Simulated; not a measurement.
# Gd2Si2Ru2, a composed functional: a self-consistent calculation at fixed positions

Program: an electronic-structure code (development build), plane waves with its own PAW datasets. The cell is a known structure type with other elements put in, at an estimated volume. It was generated, and needn't be a real material.

## Input

Lengths are in Å, energies in eV and positions fractional. Keys for the starting density, mixing and convergence are left out.

```yaml
crystal:
  lattice:
    - [4.17289206, 0.0, 0.0]
    - [0.0, 4.17289206, 0.0]
    - [0.0, 0.0, 6.76789966]
  atoms:
    - { symbol: Gd, position: [0.25, 0.25, 0.679] }
    - { symbol: Gd, position: [0.75, 0.75, 0.321] }
    - { symbol: Si, position: [0.25, 0.25, 0.175] }
    - { symbol: Si, position: [0.75, 0.75, 0.825] }
    - { symbol: Ru, position: [0.75, 0.25, 0.0] }
    - { symbol: Ru, position: [0.25, 0.75, 0.0] }
kpoints:
  mp_grid: { grid: [4, 4, 3], shift: [0.5, 0.5, 0.0] }
magnetization:
  spin_polarized: false
scf:
  occupations: { method: fermi_dirac }
  lower_state_search: "off"
hamiltonian:
  pseudopotentials: { kind: paw }
  xc: { exchange: { rpw86: 0.72, b88: 0.28 }, correlation: vwn5 }
basis:
  ecutwfc: 420
```

## Result

- Free energy: -32157.9677 eV per cell, -5359.6613 eV per atom (its zero depends on the PAW datasets)
- Energy extrapolated to zero smearing: -32157.6453 eV per cell
- Valence electrons: 76
- k-points at the start of the run: 6
- Spin: not polarised

Electrons near each atom are the smooth valence density's integral over a sphere (radii in Å: Gd 1.40, Si 1.40, Ru 1.40). The spheres may overlap, only waves up to 11 Å⁻¹ are summed, and the values aren't ionic charges.

| Atom | Electrons |
|---|---|
| Gd 1 | 15.94 |
| Gd 2 | 15.94 |
| Si 3 | 3.92 |
| Si 4 | 3.92 |
| Ru 5 | 15.56 |
| Ru 6 | 15.56 |

Long-wave Fourier components of the smooth valence density, as its integral over the cell times exp(-iG·r), in electrons:

| h k l | d, Å | Re | Im |
|---|---|---|---|
| 0 0 1 | 6.768 | 18.2 | 0.00 |
| 0 1 1 | 3.552 | 18.6 | 0.00 |
| 0 1 -1 | 3.552 | -18.6 | 0.00 |
| 1 0 1 | 3.552 | 18.6 | 0.00 |
| 1 0 -1 | 3.552 | -18.6 | 0.00 |
| 0 0 2 | 3.384 | 4.89 | 0.00 |
| 1 1 0 | 2.951 | -3.93 | 0.00 |
| 1 -1 0 | 2.951 | 3.93 | 0.00 |
| 1 1 1 | 2.705 | 25.2 | 0.00 |
| 1 1 -1 | 2.705 | 25.2 | 0.00 |
| 1 -1 1 | 2.705 | -25.2 | 0.00 |
| 1 -1 -1 | 2.705 | -25.2 | 0.00 |
| 0 1 2 | 2.628 | -15.7 | 0.00 |
| 0 1 -2 | 2.628 | 15.7 | 0.00 |

A later search on this cell and these settings reached a state 52 meV per atom lower, so the state above isn't the ground state.
